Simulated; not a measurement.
# Er2Ir4, r2SCAN: a self-consistent calculation at fixed positions

Program: an electronic-structure code (development build), plane waves with its own PAW datasets. The cell is disordered. It was generated, and needn't be a real material.

## Input

Lengths are in Å, energies in eV and positions fractional. Keys for the starting density, mixing and convergence are left out.

```yaml
crystal:
  lattice:
    - [4.988889, 0.224511, -0.507643]
    - [0.864962, 4.836861, -0.283867]
    - [0.267767, -1.057, 4.454065]
  atoms:
    - { symbol: Er, position: [0.560324, 0.982581, 0.5851] }
    - { symbol: Er, position: [0.058605, 0.871095, 0.24456] }
    - { symbol: Ir, position: [0.224929, 0.320253, 0.206027] }
    - { symbol: Ir, position: [0.689796, 0.387698, 0.361591] }
    - { symbol: Ir, position: [0.79534, 0.47743, 0.894672] }
    - { symbol: Ir, position: [0.279687, 0.628574, 0.697762] }
kpoints:
  mp_grid: { grid: [4, 4, 4], shift: [0.5, 0.5, 0.0] }
magnetization:
  spin_polarized: false
scf:
  occupations: { method: fermi_dirac, width: 0.0346 }
  lower_state_search: standard
hamiltonian:
  pseudopotentials: { kind: paw }
  xc: r2scan
basis:
  ecutwfc: 500
```

## Result

- Free energy: -71986.9144 eV per cell, -11997.8191 eV per atom (its zero depends on the PAW datasets)
- Energy extrapolated to zero smearing: -71986.8548 eV per cell
- Valence electrons: 112
- k-points at the start of the run: 32
- Spin: not polarised

Electrons near each atom are the smooth valence density's integral over a sphere (radii in Å: Er 1.40, Ir 1.40). The spheres may overlap, only waves up to 11 Å⁻¹ are summed, and the values aren't ionic charges.

| Atom | Electrons |
|---|---|
| Er 1 | 20.31 |
| Er 2 | 20.57 |
| Ir 3 | 16.41 |
| Ir 4 | 16.61 |
| Ir 5 | 16.30 |
| Ir 6 | 16.36 |

Long-wave Fourier components of the smooth valence density, as its integral over the cell times exp(-iG·r), in electrons:

| h k l | d, Å | Re | Im |
|---|---|---|---|
| 1 0 0 | 4.891 | -1.50 | -1.01 |
| 0 1 0 | 4.621 | -8.20 | 1.98 |
| 0 0 1 | 4.412 | -13.4 | -10.8 |
| 1 1 0 | 3.800 | 6.52 | 3.85 |
| 0 1 -1 | 3.729 | -3.40 | 3.07 |
| 1 0 1 | 3.295 | 11.6 | -23.1 |
| 1 0 -1 | 3.258 | 26.1 | 17.4 |
| 1 1 -1 | 3.239 | -4.50 | 1.54 |
| 1 -1 0 | 3.042 | -12.3 | -11.5 |
| 0 1 1 | 2.834 | -22.5 | -7.62 |
| 1 -1 1 | 2.752 | -6.17 | -31.7 |
| 1 1 1 | 2.618 | 4.83 | -17.9 |
| 2 0 0 | 2.446 | -8.77 | -17.8 |
| 2 1 0 | 2.389 | 33.5 | -1.60 |

This state isn't known to be the ground state.
